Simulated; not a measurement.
# O4Ag3K4, r2SCAN: a self-consistent calculation at fixed positions

Program: an electronic-structure code (development build), plane waves with its own PAW datasets. The cell is a crystal's, with a point defect. It was generated, and needn't be a real material.

## Input

Lengths are in Å, energies in eV and positions fractional. Keys for the starting density, mixing and convergence are left out.

```yaml
crystal:
  lattice:
    - [0.023487, 0.024586, 5.403274]
    - [4.96462, -4.944147, 2.700639]
    - [4.941072, 4.944085, -2.65797]
  atoms:
    - { symbol: O, position: [0.26779, 0.196883, 0.207994] }
    - { symbol: O, position: [0.555231, 0.192824, 0.76867] }
    - { symbol: O, position: [0.283665, 0.774586, 0.828432] }
    - { symbol: O, position: [0.893516, 0.8211, 0.183313] }
    - { symbol: Ag, position: [0.443963, 0.144577, 0.51041] }
    - { symbol: Ag, position: [0.120259, 0.788559, 0.498504] }
    - { symbol: Ag, position: [0.147693, 0.472106, 0.204184] }
    - { symbol: K, position: [0.775226, 0.158194, 0.215424] }
    - { symbol: K, position: [0.075187, 0.208654, 0.824578] }
    - { symbol: K, position: [0.73852, 0.811921, 0.827666] }
    - { symbol: K, position: [0.445452, 0.803028, 0.165835] }
kpoints:
  mp_grid: { grid: [4, 3, 3], shift: [0.5, 0.0, 0.0] }
magnetization:
  spin_polarized: false
scf:
  occupations: { method: fermi_dirac }
  lower_state_search: "off"
hamiltonian:
  pseudopotentials: { kind: paw }
  xc: r2scan
total_charge: 2
basis:
  ecutwfc: 500
```

## Result

- Free energy: -31259.9818 eV per cell, -2841.8165 eV per atom (its zero depends on the PAW datasets)
- Energy extrapolated to zero smearing: -31259.7141 eV per cell
- Valence electrons: 115
- k-points at the start of the run: 18
- Spin: not polarised

Electrons near each atom are the smooth valence density's integral over a sphere (radii in Å: O 0.95, Ag 1.40, K 1.40). The spheres may overlap, only waves up to 11 Å⁻¹ are summed, and the values aren't ionic charges.

| Atom | Electrons |
|---|---|
| O 1 | 5.56 |
| O 2 | 5.50 |
| O 3 | 5.36 |
| O 4 | 5.46 |
| Ag 5 | 18.22 |
| Ag 6 | 17.77 |
| Ag 7 | 18.00 |
| K 8 | 7.88 |
| K 9 | 7.82 |
| K 10 | 7.86 |
| K 11 | 7.90 |

Long-wave Fourier components of the smooth valence density, as its integral over the cell times exp(-iG·r), in electrons:

| h k l | d, Å | Re | Im |
|---|---|---|---|
| 0 1 0 | 7.007 | 16.9 | 0.83 |
| 0 0 1 | 7.006 | -9.55 | -16.2 |
| 0 1 -1 | 4.956 | -10.5 | -11.7 |
| 0 1 1 | 4.953 | -13.6 | 13.6 |
| 1 0 0 | 4.762 | 3.78 | -26.4 |
| 1 1 0 | 4.761 | -14.7 | 26.9 |
| 1 0 -1 | 4.726 | 15.6 | 22.6 |
| 1 1 -1 | 4.726 | -15.7 | -24.7 |
| 0 2 0 | 3.503 | -33.8 | -3.56 |
| 0 0 2 | 3.503 | -13.8 | -8.02 |
| 1 0 1 | 3.447 | -3.42 | 1.31 |
| 1 1 1 | 3.446 | 5.12 | -7.34 |
| 1 -1 0 | 3.434 | -15.1 | -5.36 |
| 1 2 0 | 3.432 | 5.94 | 20.7 |

This state isn't known to be the ground state.
